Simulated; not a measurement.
# Pr2H4Mg, PBE: a self-consistent calculation at fixed positions

Program: an electronic-structure code (development build), plane waves with its own PAW datasets. The cell is a known structure type with other elements put in, at an estimated volume. It was generated, and needn't be a real material.

## Input

Lengths are in Å, energies in eV and positions fractional. Keys for the starting density, mixing and convergence are left out.

```yaml
crystal:
  lattice:
    - [0.0, 3.97010098, 0.0]
    - [3.97010098, 0.0, 0.0]
    - [1.98505049, 1.98505049, -6.7768283]
  atoms:
    - { symbol: Pr, position: [0.358, 0.358, 0.284] }
    - { symbol: Pr, position: [0.642, 0.642, 0.716] }
    - { symbol: H, position: [0.5, 0.0, 0.0] }
    - { symbol: H, position: [0.0, 0.5, 0.0] }
    - { symbol: Mg, position: [0.0, 0.0, 0.0] }
    - { symbol: H, position: [0.137, 0.137, 0.726] }
    - { symbol: H, position: [0.863, 0.863, 0.274] }
kpoints:
  mp_grid: { grid: [5, 5, 3], shift: [0.0, 0.0, 0.0] }
magnetization:
  spin_polarized: true
scf:
  occupations: { method: fermi_dirac }
hamiltonian:
  pseudopotentials: { kind: paw }
  xc: pbe
basis:
  ecutwfc: 420
```

## Result

- Free energy: -15857.9333 eV per cell, -2265.4190 eV per atom (its zero depends on the PAW datasets)
- Energy extrapolated to zero smearing: -15857.7496 eV per cell
- Valence electrons: 40
- k-points at the start of the run: 24
- Spin: collinear
- Total spin moment of the cell: about 6.8 μB

Electrons near each atom are the smooth valence density's integral over a sphere (radii in Å: Pr 1.40, H 0.66, Mg 1.40). The spheres may overlap, only waves up to 11 Å⁻¹ are summed, and the values aren't ionic charges. The spin moments are the program's own, from other spheres that don't overlap.

| Atom | Electrons | Spin moment, μB |
|---|---|---|
| Pr 1 | 10.44 | 2.52 |
| Pr 2 | 10.44 | 2.52 |
| H 3 | 0.65 | 0.00 |
| H 4 | 0.65 | 0.00 |
| Mg 5 | 9.27 | 0.01 |
| H 6 | 0.63 | -0.01 |
| H 7 | 0.63 | -0.01 |

Long-wave Fourier components of the smooth valence density, as its integral over the cell times exp(-iG·r), in electrons:

| h k l | d, Å | Re | Im |
|---|---|---|---|
| 0 0 1 | 6.777 | 6.11 | 0.00 |
| 0 1 0 | 3.810 | -0.51 | 0.00 |
| 0 1 1 | 3.810 | -0.51 | 0.00 |
| 1 0 0 | 3.810 | -0.51 | 0.00 |
| 1 0 1 | 3.810 | -0.51 | 0.00 |
| 0 0 2 | 3.388 | -4.46 | 0.00 |
| 0 1 2 | 2.982 | 15.9 | 0.00 |
| 0 1 -1 | 2.982 | 15.9 | 0.00 |
| 1 0 2 | 2.982 | 15.9 | 0.00 |
| 1 0 -1 | 2.982 | 15.9 | 0.00 |
| 1 1 1 | 2.807 | 17.2 | 0.00 |
| 1 -1 0 | 2.807 | 17.1 | 0.00 |
| 1 1 0 | 2.594 | 3.34 | 0.00 |
| 1 1 2 | 2.594 | 3.34 | 0.00 |

This state isn't known to be the ground state. An open f shell has many self-consistent states, and a run often ends in a higher one.
